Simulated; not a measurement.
# TiCs2Cl6, a composed functional: a self-consistent calculation at fixed positions

Program: an electronic-structure code (development build), plane waves with its own PAW datasets. The cell is strained, with displaced atoms. It was generated, and needn't be a real material.

## Input

Lengths are in Å, energies in eV and positions fractional. Keys for the starting density, mixing and convergence are left out.

```yaml
crystal:
  lattice:
    - [0.169286, 5.104003, 5.042983]
    - [5.359568, 0.047657, 5.164612]
    - [5.305166, 5.171231, 0.102058]
  atoms:
    - { symbol: Ti, position: [0.980595, 0.00353, 0.00077] }
    - { symbol: Cs, position: [0.252837, 0.210139, 0.284275] }
    - { symbol: Cs, position: [0.736519, 0.741546, 0.745968] }
    - { symbol: Cl, position: [0.755569, 0.284665, 0.210858] }
    - { symbol: Cl, position: [0.218065, 0.80625, 0.191947] }
    - { symbol: Cl, position: [0.235068, 0.794458, 0.763582] }
    - { symbol: Cl, position: [0.780545, 0.237163, 0.737608] }
    - { symbol: Cl, position: [0.244845, 0.248002, 0.747599] }
    - { symbol: Cl, position: [0.745253, 0.797108, 0.242741] }
kpoints:
  mp_grid: { grid: [2, 2, 2], shift: [0, 0, 0] }
magnetization:
  spin_polarized: false
scf:
  occupations: { method: fermi_dirac, width: 0.0213 }
hamiltonian:
  pseudopotentials: { kind: paw }
  xc:
    exchange: pbe
    correlation: pbe
    exx: { coeff: 0.437, omega: 0.255 }
basis:
  ecutwfc: 420
```

## Result

The hybrid ran on the mesh above. Its free energy and density were then corrected to a 3×3×3 mesh, by adding the change that a PBE run showed between the two meshes.

- Free energy: -20358.4402 eV per cell, -2262.0489 eV per atom (its zero depends on the PAW datasets)
- Valence electrons: 72
- k-points at the start of the run: 8
- Spin: not polarised

Electrons near each atom are the smooth valence density's integral over a sphere (radii in Å: Ti 1.40, Cs 1.40, Cl 1.28). The spheres may overlap, only waves up to 11 Å⁻¹ are summed, and the values aren't ionic charges.

| Atom | Electrons |
|---|---|
| Ti 1 | 10.89 |
| Cs 2 | 6.70 |
| Cs 3 | 6.70 |
| Cl 4 | 6.22 |
| Cl 5 | 6.31 |
| Cl 6 | 6.28 |
| Cl 7 | 6.26 |
| Cl 8 | 6.23 |
| Cl 9 | 6.29 |

Long-wave Fourier components of the smooth valence density, as the integral over the cell of the density times exp(-iG·r), in electrons:

| h k l | d, Å | Re | Im |
|---|---|---|---|
| 1 1 1 | 6.051 | 15.7 | 0.66 |
| 0 1 0 | 5.979 | 16.0 | -0.99 |
| 0 0 1 | 5.894 | 12.2 | 0.77 |
| 1 0 0 | 5.794 | 12.3 | 1.17 |
| 0 1 1 | 5.243 | 8.96 | 0.67 |
| 1 0 1 | 5.113 | 9.86 | 1.38 |
| 1 1 0 | 5.049 | 8.83 | -3.85 |
| 1 2 1 | 3.719 | 8.61 | 7.56 |
| 1 1 2 | 3.702 | 8.40 | -1.89 |
| 1 -1 0 | 3.620 | 8.11 | -1.92 |
| 0 1 -1 | 3.601 | 7.71 | 3.39 |
| 2 1 1 | 3.584 | 7.51 | 1.40 |
| 1 0 -1 | 3.560 | 7.05 | 0.60 |
| 1 2 2 | 3.201 | 6.78 | 0.89 |

This state isn't known to be the ground state.
